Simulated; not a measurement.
# Ba2Mn2F7Cl, PBE: a self-consistent calculation at fixed positions

Program: an electronic-structure code (development build), plane waves with its own PAW datasets. The cell is a crystal's, with a point defect. It was generated, and needn't be a real material.

## Input

Lengths are in Å, energies in eV and positions fractional. Keys for the starting density, mixing and convergence are left out.

```yaml
crystal:
  lattice:
    - [4.407437, 0.009187, 0.013934]
    - [2.187279, -7.887168, -0.015564]
    - [-0.01982, -0.017909, -6.230933]
  atoms:
    - { symbol: Ba, position: [0.830475, 0.314952, 0.561577] }
    - { symbol: Ba, position: [0.124445, 0.684256, 0.050032] }
    - { symbol: Mn, position: [0.405833, 0.165594, 0.025621] }
    - { symbol: Mn, position: [0.598348, 0.846799, 0.483352] }
    - { symbol: F, position: [0.324479, 0.319021, 0.266454] }
    - { symbol: F, position: [0.697024, 0.663675, 0.760016] }
    - { symbol: F, position: [0.263931, 0.412121, 0.81025] }
    - { symbol: F, position: [0.753838, 0.598875, 0.290298] }
    - { symbol: F, position: [0.447957, 0.061296, 0.626546] }
    - { symbol: Cl, position: [0.567986, 0.932988, 0.163241] }
    - { symbol: F, position: [0.884635, 0.163513, 0.985931] }
    - { symbol: F, position: [0.083396, 0.818401, 0.499704] }
kpoints:
  mp_grid: { grid: [4, 3, 3], shift: [0.5, 0.0, 0.5] }
magnetization:
  spin_polarized: false
scf:
  occupations: { method: fermi_dirac }
  lower_state_search: "off"
hamiltonian:
  pseudopotentials: { kind: paw }
  xc: pbe
total_charge: 1
basis:
  ecutwfc: 420
```

## Result

- Free energy: -26449.9770 eV per cell, -2204.1647 eV per atom (its zero depends on the PAW datasets)
- Energy extrapolated to zero smearing: -26449.7340 eV per cell
- Valence electrons: 105
- k-points at the start of the run: 18
- Spin: not polarised

Electrons near each atom are the smooth valence density's integral over a sphere (radii in Å: Ba 1.40, Mn 1.40, F 0.96, Cl 1.28). The spheres may overlap, only waves up to 11 Å⁻¹ are summed, and the values aren't ionic charges.

| Atom | Electrons |
|---|---|
| Ba 1 | 7.25 |
| Ba 2 | 7.33 |
| Mn 3 | 14.44 |
| Mn 4 | 14.38 |
| F 5 | 6.66 |
| F 6 | 6.64 |
| F 7 | 6.65 |
| F 8 | 6.66 |
| F 9 | 6.65 |
| Cl 10 | 6.55 |
| F 11 | 6.63 |
| F 12 | 6.62 |

Long-wave Fourier components of the smooth valence density, as its integral over the cell times exp(-iG·r), in electrons:

| h k l | d, Å | Re | Im |
|---|---|---|---|
| 0 1 0 | 7.892 | 9.02 | -0.10 |
| 0 0 1 | 6.231 | -0.99 | -2.98 |
| 0 1 1 | 4.904 | 0.18 | -22.3 |
| 0 1 -1 | 4.877 | -5.45 | -17.7 |
| 1 0 0 | 4.250 | -18.8 | 2.63 |
| 1 1 0 | 4.240 | -31.4 | 4.83 |
| 0 2 0 | 3.946 | -18.1 | -2.02 |
| 1 0 -1 | 3.523 | 1.86 | -14.9 |
| 1 1 -1 | 3.513 | -0.21 | 8.57 |
| 1 0 1 | 3.498 | 2.17 | -10.6 |
| 1 1 1 | 3.498 | 4.90 | 16.6 |
| 1 -1 0 | 3.385 | 2.25 | -3.55 |
| 1 2 0 | 3.372 | 1.31 | -0.76 |
| 0 2 1 | 3.342 | 1.48 | -24.6 |

This state isn't known to be the ground state.
